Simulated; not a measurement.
# NC2H6, PBE: a self-consistent calculation at fixed positions

Program: an electronic-structure code (development build), plane waves with its own PAW datasets. The system is an isolated atom, molecule or cluster in a periodic box.

## Input

Lengths are in Å, energies in eV and positions fractional. Keys for the starting density, mixing and convergence are left out.

```yaml
crystal:
  lattice:
    - [11.62214, 0.0, 0.0]
    - [0.0, 11.711687, 0.0]
    - [0.0, 0.0, 12.447099]
  atoms:
    - { symbol: "N", position: [0.566270238, 0.474456163, 0.437545774] }
    - { symbol: C, position: [0.442107769, 0.474951036, 0.4511667] }
    - { symbol: C, position: [0.406521585, 0.516263954, 0.55724088], spin: 1.0 }
    - { symbol: H, position: [0.593992002, 0.416336683, 0.49664327] }
    - { symbol: H, position: [0.5931263, 0.549736432, 0.464070032] }
    - { symbol: H, position: [0.406007998, 0.398756165, 0.431969208] }
    - { symbol: H, position: [0.410724767, 0.532361891, 0.386127406] }
    - { symbol: H, position: [0.450920671, 0.460341663, 0.613872594] }
    - { symbol: H, position: [0.418603184, 0.601243835, 0.569213357] }
kpoints:
  mp_grid: { grid: [1, 1, 1], shift: [0.0, 0.0, 0.0] }
magnetization:
  spin_polarized: true
scf:
  occupations: { method: fermi_dirac, width: 0.0384 }
hamiltonian:
  pseudopotentials: { kind: paw }
  xc: pbe
basis:
  ecutwfc: 420
```

## Result

- Free energy: -979.9626 eV per cell, -108.8847 eV per atom (its zero depends on the PAW datasets)
- Energy extrapolated to zero smearing: -979.9626 eV per cell
- Valence electrons: 19
- k-points at the start of the run: 1
- Spin: collinear
- Total spin moment of the cell: about 1.0 μB

Electrons near each atom are the smooth valence density's integral over a sphere (radii in Å: N 1.02, C 1.06, H 0.66). The spheres may overlap, only waves up to 11 Å⁻¹ are summed, and the values aren't ionic charges. The spin moments are the program's own, from other spheres that don't overlap.

| Atom | Electrons | Spin moment, μB |
|---|---|---|
| N 1 | 5.45 | 0.04 |
| C 2 | 4.91 | 0.00 |
| C 3 | 4.41 | 0.14 |
| H 4 | 0.91 | 0.00 |
| H 5 | 1.02 | 0.00 |
| H 6 | 0.99 | 0.00 |
| H 7 | 0.86 | 0.00 |
| H 8 | 0.88 | 0.00 |
| H 9 | 0.97 | 0.00 |

Long-wave Fourier components of the smooth valence density, as its integral over the cell times exp(-iG·r), in electrons:

| h k l | d, Å | Re | Im |
|---|---|---|---|
| 0 0 1 | 12.447 | -16.9 | -1.97 |
| 0 1 0 | 11.712 | -17.7 | -1.25 |
| 1 0 0 | 11.622 | -16.2 | -2.32 |
| 0 1 1 | 8.530 | 15.0 | 3.02 |
| 0 1 -1 | 8.530 | 16.6 | -0.74 |
| 1 0 1 | 8.495 | 15.6 | 3.75 |
| 1 0 -1 | 8.495 | 13.3 | 0.16 |
| 1 1 0 | 8.250 | 15.6 | 3.24 |
| 1 -1 0 | 8.250 | 14.7 | 0.98 |
| 1 1 1 | 6.876 | -14.3 | -4.38 |
| 1 1 -1 | 6.876 | -13.5 | -1.23 |
| 1 -1 1 | 6.876 | -14.9 | -2.60 |
| 1 -1 -1 | 6.876 | -11.4 | 1.10 |
| 0 0 2 | 6.223 | 11.7 | 3.41 |

This state isn't known to be the ground state.
